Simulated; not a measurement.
# Bi2S2, a composed functional: a self-consistent calculation at fixed positions

Program: an electronic-structure code (development build), plane waves with its own PAW datasets. The cell is a known structure type with other elements put in, at an estimated volume. It was generated, and needn't be a real material.

## Input

Lengths are in Å, energies in eV and positions fractional. Keys for the starting density, mixing and convergence are left out.

```yaml
crystal:
  lattice:
    - [3.035826, 2.878752, 0.0]
    - [3.035826, -2.878752, 0.0]
    - [1.044831, 0.0, -16.832146]
  atoms:
    - { symbol: Bi, position: [0.7213, 0.7213, 0.59435] }
    - { symbol: Bi, position: [0.2787, 0.2787, 0.40565] }
    - { symbol: S, position: [0.2379, 0.2379, 0.5655] }
    - { symbol: S, position: [0.7621, 0.7621, 0.4345] }
kpoints:
  mp_grid: { grid: [4, 4, 1], shift: [0.5, 0.5, 0.0] }
magnetization:
  spin_polarized: false
scf:
  occupations: { method: gaussian, width: 0.2261 }
  lower_state_search: "off"
hamiltonian:
  pseudopotentials: { kind: paw }
  xc: { exchange: rpw86, correlation: lyp }
basis:
  ecutwfc: 420
```

## Result

- Free energy: -26767.7254 eV per cell, -6691.9314 eV per atom (its zero depends on the PAW datasets)
- Energy extrapolated to zero smearing: -26767.6849 eV per cell
- Valence electrons: 42
- k-points at the start of the run: 6
- Spin: not polarised

Electrons near each atom are the smooth valence density's integral over a sphere (radii in Å: Bi 1.40, S 1.32). The spheres may overlap, only waves up to 11 Å⁻¹ are summed, and the values aren't ionic charges.

| Atom | Electrons |
|---|---|
| Bi 1 | 12.66 |
| Bi 2 | 12.66 |
| S 3 | 5.23 |
| S 4 | 5.23 |

Long-wave Fourier components of the smooth valence density, as its integral over the cell times exp(-iG·r), in electrons:

| h k l | d, Å | Re | Im |
|---|---|---|---|
| 0 0 1 | 16.832 | -34.9 | 0.00 |
| 0 0 2 | 8.416 | 17.5 | 0.00 |
| 0 0 3 | 5.611 | 1.85 | 0.00 |
| 0 0 4 | 4.208 | -15.6 | 0.00 |
| 1 0 0 | 4.174 | -3.08 | 0.00 |
| 0 1 0 | 4.174 | -3.08 | 0.00 |
| 1 0 1 | 4.092 | -5.57 | 0.00 |
| 0 1 1 | 4.092 | -5.57 | 0.00 |
| 1 0 -1 | 4.011 | 10.4 | 0.00 |
| 0 1 -1 | 4.011 | 10.4 | 0.00 |
| 1 0 2 | 3.805 | 11.4 | 0.00 |
| 0 1 2 | 3.805 | 11.4 | 0.00 |
| 1 0 -2 | 3.677 | -13.0 | 0.00 |
| 0 1 -2 | 3.677 | -13.0 | 0.00 |

This state isn't known to be the ground state.
